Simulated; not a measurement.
# Se6Cr, PBE: a self-consistent calculation at fixed positions

Program: an electronic-structure code (development build), plane waves with its own PAW datasets. The system is an isolated atom, molecule or cluster in a periodic box.

## Input

Lengths are in Å, energies in eV and positions fractional. Keys for the starting density, mixing and convergence are left out.

```yaml
crystal:
  lattice:
    - [12.659398, 0.0, 0.0]
    - [0.0, 12.659398, 0.0]
    - [0.0, 0.0, 12.659398]
  atoms:
    - { symbol: Se, position: [0.422486665, 0.358339973, 0.390369211] }
    - { symbol: Se, position: [0.590195629, 0.358339973, 0.619721185] }
    - { symbol: Se, position: [0.345129017, 0.5, 0.622311963] }
    - { symbol: Cr, position: [0.5, 0.5, 0.5] }
    - { symbol: Se, position: [0.422486665, 0.641660027, 0.390369211] }
    - { symbol: Se, position: [0.677196212, 0.5, 0.404959378] }
    - { symbol: Se, position: [0.590195629, 0.641660027, 0.619721185] }
kpoints:
  mp_grid: { grid: [1, 1, 1], shift: [0.0, 0.0, 0.0] }
magnetization:
  spin_polarized: false
scf:
  occupations: { method: fermi_dirac }
  lower_state_search: "off"
hamiltonian:
  pseudopotentials: { kind: paw }
  xc: pbe
basis:
  ecutwfc: 420
```

## Result

- Free energy: -36185.3760 eV per cell, -5169.3394 eV per atom (its zero depends on the PAW datasets)
- Energy extrapolated to zero smearing: -36185.1009 eV per cell
- Valence electrons: 110
- k-points at the start of the run: 1
- Spin: not polarised

Electrons near each atom are the smooth valence density's integral over a sphere (radii in Å: Se 1.40, Cr 1.40). The spheres may overlap, only waves up to 11 Å⁻¹ are summed, and the values aren't ionic charges.

| Atom | Electrons |
|---|---|
| Se 1 | 14.65 |
| Se 2 | 14.58 |
| Se 3 | 14.64 |
| Cr 4 | 13.24 |
| Se 5 | 14.65 |
| Se 6 | 14.60 |
| Se 7 | 14.58 |

Long-wave Fourier components of the smooth valence density, as its integral over the cell times exp(-iG·r), in electrons:

| h k l | d, Å | Re | Im |
|---|---|---|---|
| 0 0 1 | 12.659 | -84.5 | 3.60 |
| 0 1 0 | 12.659 | -83.9 | 0.00 |
| 1 0 0 | 12.659 | -83.1 | 3.28 |
| 0 1 1 | 8.951 | 65.3 | -2.96 |
| 0 1 -1 | 8.951 | 65.3 | 2.96 |
| 1 0 1 | 8.951 | 60.5 | -5.83 |
| 1 0 -1 | 8.951 | 68.1 | -0.57 |
| 1 1 0 | 8.951 | 61.5 | -2.41 |
| 1 -1 0 | 8.951 | 61.5 | -2.41 |
| 1 1 1 | 7.309 | -52.0 | 5.18 |
| 1 1 -1 | 7.309 | -44.9 | 0.37 |
| 1 -1 1 | 7.309 | -52.0 | 5.18 |
| 1 -1 -1 | 7.309 | -44.9 | 0.37 |
| 0 0 2 | 6.330 | 25.9 | -1.47 |

This state isn't known to be the ground state.
